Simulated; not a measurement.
# ZnCu4Er, PBE: a self-consistent calculation at fixed positions

Program: an electronic-structure code (development build), plane waves with its own PAW datasets. The cell is a known structure type with other elements put in, then strained and with its atoms displaced. It was generated, and needn't be a real material.

## Input

Lengths are in Å, energies in eV and positions fractional. Keys for the starting density, mixing and convergence are left out.

```yaml
crystal:
  lattice:
    - [0.004056, 3.527319, 3.534699]
    - [3.478241, 0.029787, 3.508968]
    - [3.328475, 3.351821, 0.179554]
  atoms:
    - { symbol: Zn, position: [0.981938, 0.031031, 0.00364] }
    - { symbol: Cu, position: [0.384878, 0.351023, 0.382691] }
    - { symbol: Cu, position: [0.867207, 0.375999, 0.376631] }
    - { symbol: Cu, position: [0.379893, 0.363424, 0.87162] }
    - { symbol: Cu, position: [0.38775, 0.879196, 0.347261] }
    - { symbol: Er, position: [0.749875, 0.750998, 0.751822] }
kpoints:
  mp_grid: { grid: [5, 5, 5], shift: [0.5, 0.0, 0.5] }
magnetization:
  spin_polarized: false
scf:
  occupations: { method: fermi_dirac }
  lower_state_search: "off"
hamiltonian:
  pseudopotentials: { kind: paw }
  xc: pbe
basis:
  ecutwfc: 420
```

## Result

- Free energy: -41906.2597 eV per cell, -6984.3766 eV per atom (its zero depends on the PAW datasets)
- Energy extrapolated to zero smearing: -41905.9774 eV per cell
- Valence electrons: 110
- k-points at the start of the run: 63
- Spin: not polarised

Electrons near each atom are the smooth valence density's integral over a sphere (radii in Å: Zn 1.40, Cu 1.40, Er 1.40). The spheres may overlap, only waves up to 11 Å⁻¹ are summed, and the values aren't ionic charges.

| Atom | Electrons |
|---|---|
| Zn 1 | 11.34 |
| Cu 2 | 18.97 |
| Cu 3 | 18.96 |
| Cu 4 | 19.06 |
| Cu 5 | 18.98 |
| Er 6 | 20.24 |

Long-wave Fourier components of the smooth valence density, as its integral over the cell times exp(-iG·r), in electrons:

| h k l | d, Å | Re | Im |
|---|---|---|---|
| 1 1 1 | 4.026 | -15.0 | 3.41 |
| 1 0 0 | 4.020 | -15.9 | -2.19 |
| 0 1 0 | 3.982 | -10.4 | -10.4 |
| 0 0 1 | 3.754 | -11.6 | -7.05 |
| 1 1 0 | 3.425 | -9.74 | -0.62 |
| 1 0 1 | 3.417 | -6.04 | 0.83 |
| 0 1 1 | 3.396 | -4.49 | -1.51 |
| 2 1 1 | 2.497 | 20.3 | -0.66 |
| 1 2 1 | 2.470 | 19.8 | -3.40 |
| 1 -1 0 | 2.465 | 19.3 | -1.80 |
| 1 1 2 | 2.357 | 18.9 | 1.12 |
| 1 0 -1 | 2.357 | 18.9 | -2.36 |
| 0 1 -1 | 2.348 | 19.2 | 3.29 |
| 2 2 1 | 2.118 | 23.0 | 26.9 |

This state isn't known to be the ground state.
